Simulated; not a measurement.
# BrSr2N, r2SCAN: a self-consistent calculation at fixed positions

Program: an electronic-structure code (development build), plane waves with its own PAW datasets. The cell is a known structure type with other elements put in, at an estimated volume. It was generated, and needn't be a real material.

## Input

Lengths are in Å, energies in eV and positions fractional. Keys for the starting density, mixing and convergence are left out.

```yaml
crystal:
  lattice:
    - [3.847238, 0.0, 0.0]
    - [-1.923619, 3.33181, 0.0]
    - [0.0, -2.221204, 7.382462]
  atoms:
    - { symbol: Br, position: [0.0, 0.0, 0.0] }
    - { symbol: Sr, position: [0.22397, 0.44794, 0.67191] }
    - { symbol: Sr, position: [0.77603, 0.55206, 0.32809] }
    - { symbol: "N", position: [0.5, 0.0, 0.5] }
kpoints:
  mp_grid: { grid: [6, 6, 3], shift: [0.0, 0.5, 0.5] }
magnetization:
  spin_polarized: false
scf:
  occupations: { method: gaussian, width: 0.17 }
  lower_state_search: "off"
hamiltonian:
  pseudopotentials: { kind: paw }
  xc: r2scan
basis:
  ecutwfc: 500
```

## Result

- Free energy: -10293.8741 eV per cell, -2573.4685 eV per atom (its zero depends on the PAW datasets)
- Energy extrapolated to zero smearing: -10293.8741 eV per cell
- Valence electrons: 32
- k-points at the start of the run: 33
- Spin: not polarised

Electrons near each atom are the smooth valence density's integral over a sphere (radii in Å: Br 1.40, Sr 1.40, N 1.02). The spheres may overlap, only waves up to 11 Å⁻¹ are summed, and the values aren't ionic charges.

| Atom | Electrons |
|---|---|
| Br 1 | 6.16 |
| Sr 2 | 8.16 |
| Sr 3 | 8.16 |
| N 4 | 4.78 |

Long-wave Fourier components of the smooth valence density, as its integral over the cell times exp(-iG·r), in electrons:

| h k l | d, Å | Re | Im |
|---|---|---|---|
| 0 0 1 | 7.383 | -6.86 | 0.00 |
| 0 0 2 | 3.691 | 1.86 | 0.00 |
| 0 1 -1 | 3.295 | 1.12 | 0.00 |
| 1 0 0 | 3.295 | 1.12 | 0.00 |
| 1 -1 0 | 3.295 | 1.12 | 0.00 |
| 0 1 0 | 3.191 | -2.45 | 0.00 |
| 1 0 -1 | 3.191 | -2.45 | 0.00 |
| 1 -1 1 | 3.191 | -2.45 | 0.00 |
| 0 1 -2 | 2.855 | 13.1 | 0.00 |
| 1 0 1 | 2.855 | 13.1 | 0.00 |
| 1 -1 -1 | 2.855 | 13.1 | 0.00 |
| 0 1 1 | 2.663 | 4.92 | 0.00 |
| 1 0 -2 | 2.663 | 4.92 | 0.00 |
| 1 -1 2 | 2.663 | 4.92 | 0.00 |

This state isn't known to be the ground state.
